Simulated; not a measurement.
# Ag2ErIn, PBE: a self-consistent calculation at fixed positions

Program: an electronic-structure code (development build), plane waves with its own PAW datasets. The cell matches entry 1509792 of the Crystallography Open Database, at 0.998 times its volume per atom.

## Input

Lengths are in Å, energies in eV and positions fractional. Keys for the starting density, mixing and convergence are left out.

```yaml
crystal:
  lattice:
    - [0.0, 3.438092, 3.438092]
    - [3.438092, 0.0, 3.438092]
    - [3.438092, 3.438092, 0.0]
  atoms:
    - { symbol: Ag, position: [0.25, 0.25, 0.25] }
    - { symbol: Ag, position: [0.75, 0.75, 0.75] }
    - { symbol: Er, position: [0.0, 0.0, 0.0] }
    - { symbol: In, position: [0.5, 0.5, 0.5] }
kpoints:
  mp_grid: { grid: [5, 5, 5], shift: [0.0, 0.0, 0.0] }
magnetization:
  spin_polarized: false
scf:
  occupations: { method: fermi_dirac }
  lower_state_search: "off"
hamiltonian:
  pseudopotentials: { kind: paw }
  xc: pbe
basis:
  ecutwfc: 420
```

## Result

- Free energy: -32866.2485 eV per cell, -8216.5621 eV per atom (its zero depends on the PAW datasets)
- Energy extrapolated to zero smearing: -32865.9401 eV per cell
- Valence electrons: 73
- k-points at the start of the run: 10
- Spin: not polarised

Electrons near each atom are the smooth valence density's integral over a sphere (radii in Å: Ag 1.40, Er 1.40, In 1.40). The spheres may overlap, only waves up to 11 Å⁻¹ are summed, and the values aren't ionic charges.

| Atom | Electrons |
|---|---|
| Ag 1 | 18.15 |
| Ag 2 | 18.15 |
| Er 3 | 20.07 |
| In 4 | 11.52 |

Long-wave Fourier components of the smooth valence density, as its integral over the cell times exp(-iG·r), in electrons:

| h k l | d, Å | Re | Im |
|---|---|---|---|
| 0 0 1 | 3.970 | 7.62 | 0.00 |
| 0 1 0 | 3.970 | 7.62 | 0.00 |
| 1 0 0 | 3.970 | 7.62 | 0.00 |
| 1 1 1 | 3.970 | 7.62 | 0.00 |
| 0 1 1 | 3.438 | -3.41 | 0.00 |
| 1 0 1 | 3.438 | -3.41 | 0.00 |
| 1 1 0 | 3.438 | -3.41 | 0.00 |
| 0 1 -1 | 2.431 | 39.5 | 0.00 |
| 1 0 -1 | 2.431 | 39.5 | 0.00 |
| 1 1 2 | 2.431 | 39.5 | 0.00 |
| 1 -1 0 | 2.431 | 39.5 | 0.00 |
| 1 2 1 | 2.431 | 39.5 | 0.00 |
| 2 1 1 | 2.431 | 39.5 | 0.00 |
| 0 1 2 | 2.073 | 5.75 | 0.00 |

This state isn't known to be the ground state.
